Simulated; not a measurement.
# S4BGe, a composed functional: a self-consistent calculation at fixed positions

Program: an electronic-structure code (development build), plane waves with its own PAW datasets. The cell is a known structure type with other elements put in, then strained and with its atoms displaced. It was generated, and needn't be a real material.

## Input

Lengths are in Å, energies in eV and positions fractional. Keys for the starting density, mixing and convergence are left out.

```yaml
crystal:
  lattice:
    - [0.063913, 5.374667, -0.000494]
    - [5.751223, 0.068174, -0.070187]
    - [2.964219, 2.721845, -4.724364]
  atoms:
    - { symbol: S, position: [0.38807, 0.330714, 0.762551] }
    - { symbol: S, position: [0.827107, 0.928029, 0.748276] }
    - { symbol: S, position: [0.573569, 0.0719, 0.236241] }
    - { symbol: S, position: [0.184838, 0.689687, 0.265077] }
    - { symbol: B, position: [0.50564, 0.992815, 0.014854] }
    - { symbol: Ge, position: [0.996294, 0.992775, 0.013639] }
kpoints:
  mp_grid: { grid: [4, 4, 4], shift: [0.0, 0.0, 0.0] }
magnetization:
  spin_polarized: false
scf:
  occupations: { method: fermi_dirac, width: 0.0712 }
  lower_state_search: "off"
hamiltonian:
  pseudopotentials: { kind: paw }
  xc:
    exchange: { pbe: { weight: 1.0, kappa: 0.593, mu: 0.2694 } }
    correlation: { pbe: { weight: 1.0, beta: 0.0875 } }
basis:
  ecutwfc: 420
```

## Result

- Free energy: -8090.4979 eV per cell, -1348.4163 eV per atom (its zero depends on the PAW datasets)
- Energy extrapolated to zero smearing: -8090.4545 eV per cell
- Valence electrons: 41
- k-points at the start of the run: 36
- Spin: not polarised

Electrons near each atom are the smooth valence density's integral over a sphere (radii in Å: S 1.32, B 1.15, Ge 1.40). The spheres may overlap, only waves up to 11 Å⁻¹ are summed, and the values aren't ionic charges.

| Atom | Electrons |
|---|---|
| S 1 | 5.26 |
| S 2 | 5.25 |
| S 3 | 5.45 |
| S 4 | 5.38 |
| B 5 | 3.26 |
| Ge 6 | 13.22 |

Long-wave Fourier components of the smooth valence density, as its integral over the cell times exp(-iG·r), in electrons:

| h k l | d, Å | Re | Im |
|---|---|---|---|
| 0 1 1 | 4.955 | 18.2 | -1.94 |
| 0 1 0 | 4.849 | 17.9 | 0.84 |
| 0 0 1 | 4.688 | 13.9 | -1.12 |
| 1 0 0 | 4.663 | 6.11 | -0.67 |
| 1 0 1 | 4.662 | 5.70 | 0.67 |
| 1 1 1 | 3.973 | 6.78 | -0.74 |
| 1 -1 0 | 3.880 | 8.09 | 0.72 |
| 1 1 2 | 3.056 | 8.12 | -9.44 |
| 1 -1 -1 | 3.014 | 9.10 | -9.22 |
| 1 1 0 | 3.006 | 8.03 | 9.70 |
| 1 -1 1 | 2.965 | 7.71 | 8.65 |
| 0 2 1 | 2.874 | 3.70 | 0.59 |
| 0 1 2 | 2.774 | 7.84 | -2.20 |
| 0 1 -1 | 2.718 | 8.18 | 1.19 |

This state isn't known to be the ground state.
